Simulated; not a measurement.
# Sm2Ni4Si4, PBE: a self-consistent calculation at fixed positions

Program: an electronic-structure code (development build), plane waves with its own PAW datasets. The cell is strained, with displaced atoms. It was generated, and needn't be a real material.

## Input

Lengths are in Å, energies in eV and positions fractional. Keys for the starting density, mixing and convergence are left out.

```yaml
crystal:
  lattice:
    - [-2.087492, 1.904016, 4.908202]
    - [4.016977, -0.026799, -0.054761]
    - [2.033895, 6.145897, -5.111639]
  atoms:
    - { symbol: Sm, position: [0.051472, 0.951138, 0.055335] }
    - { symbol: Sm, position: [0.522917, 0.043562, 0.494478] }
    - { symbol: Ni, position: [0.133337, 0.230814, 0.600918] }
    - { symbol: Ni, position: [0.627371, 0.256395, 0.101726] }
    - { symbol: Ni, position: [0.413327, 0.746816, 0.850839] }
    - { symbol: Ni, position: [0.880762, 0.687741, 0.376169] }
    - { symbol: Si, position: [0.052457, 0.368994, 0.329348] }
    - { symbol: Si, position: [0.504546, 0.333467, 0.825445] }
    - { symbol: Si, position: [0.401291, 0.573301, 0.206144] }
    - { symbol: Si, position: [0.953616, 0.632683, 0.705893] }
kpoints:
  mp_grid: { grid: [4, 5, 3], shift: [0.5, 0.5, 0.5] }
magnetization:
  spin_polarized: false
scf:
  occupations: { method: fermi_dirac }
  lower_state_search: "off"
hamiltonian:
  pseudopotentials: { kind: paw }
  xc: pbe
basis:
  ecutwfc: 420
```

## Result

- Free energy: -42386.7990 eV per cell, -4238.6799 eV per atom (its zero depends on the PAW datasets)
- Energy extrapolated to zero smearing: -42386.0029 eV per cell
- Valence electrons: 120
- k-points at the start of the run: 30
- Spin: not polarised

Electrons near each atom are the smooth valence density's integral over a sphere (radii in Å: Sm 1.40, Ni 1.38, Si 1.40). The spheres may overlap, only waves up to 11 Å⁻¹ are summed, and the values aren't ionic charges.

| Atom | Electrons |
|---|---|
| Sm 1 | 13.82 |
| Sm 2 | 13.75 |
| Ni 3 | 18.07 |
| Ni 4 | 17.86 |
| Ni 5 | 18.07 |
| Ni 6 | 17.97 |
| Si 7 | 4.23 |
| Si 8 | 4.31 |
| Si 9 | 3.60 |
| Si 10 | 3.35 |

Long-wave Fourier components of the smooth valence density, as its integral over the cell times exp(-iG·r), in electrons:

| h k l | d, Å | Re | Im |
|---|---|---|---|
| 0 0 1 | 7.580 | -3.03 | -3.64 |
| 1 0 0 | 4.966 | -2.73 | -1.52 |
| 1 0 -1 | 4.926 | -38.7 | 10.5 |
| 0 0 2 | 3.790 | 18.0 | -4.32 |
| 1 -1 -1 | 3.755 | 21.3 | -4.11 |
| 0 1 0 | 3.683 | 10.2 | -1.43 |
| 1 0 1 | 3.659 | 8.44 | -7.87 |
| 1 0 -2 | 3.611 | 6.32 | 9.84 |
| 1 -1 0 | 3.555 | -2.02 | -10.5 |
| 0 1 1 | 3.486 | -0.41 | 6.43 |
| 1 -1 -2 | 3.201 | 3.26 | -0.86 |
| 0 1 -1 | 3.163 | 2.91 | 1.84 |
| 1 -1 1 | 2.862 | -35.5 | -0.76 |
| 0 1 2 | 2.821 | -30.7 | -22.9 |

This state isn't known to be the ground state.
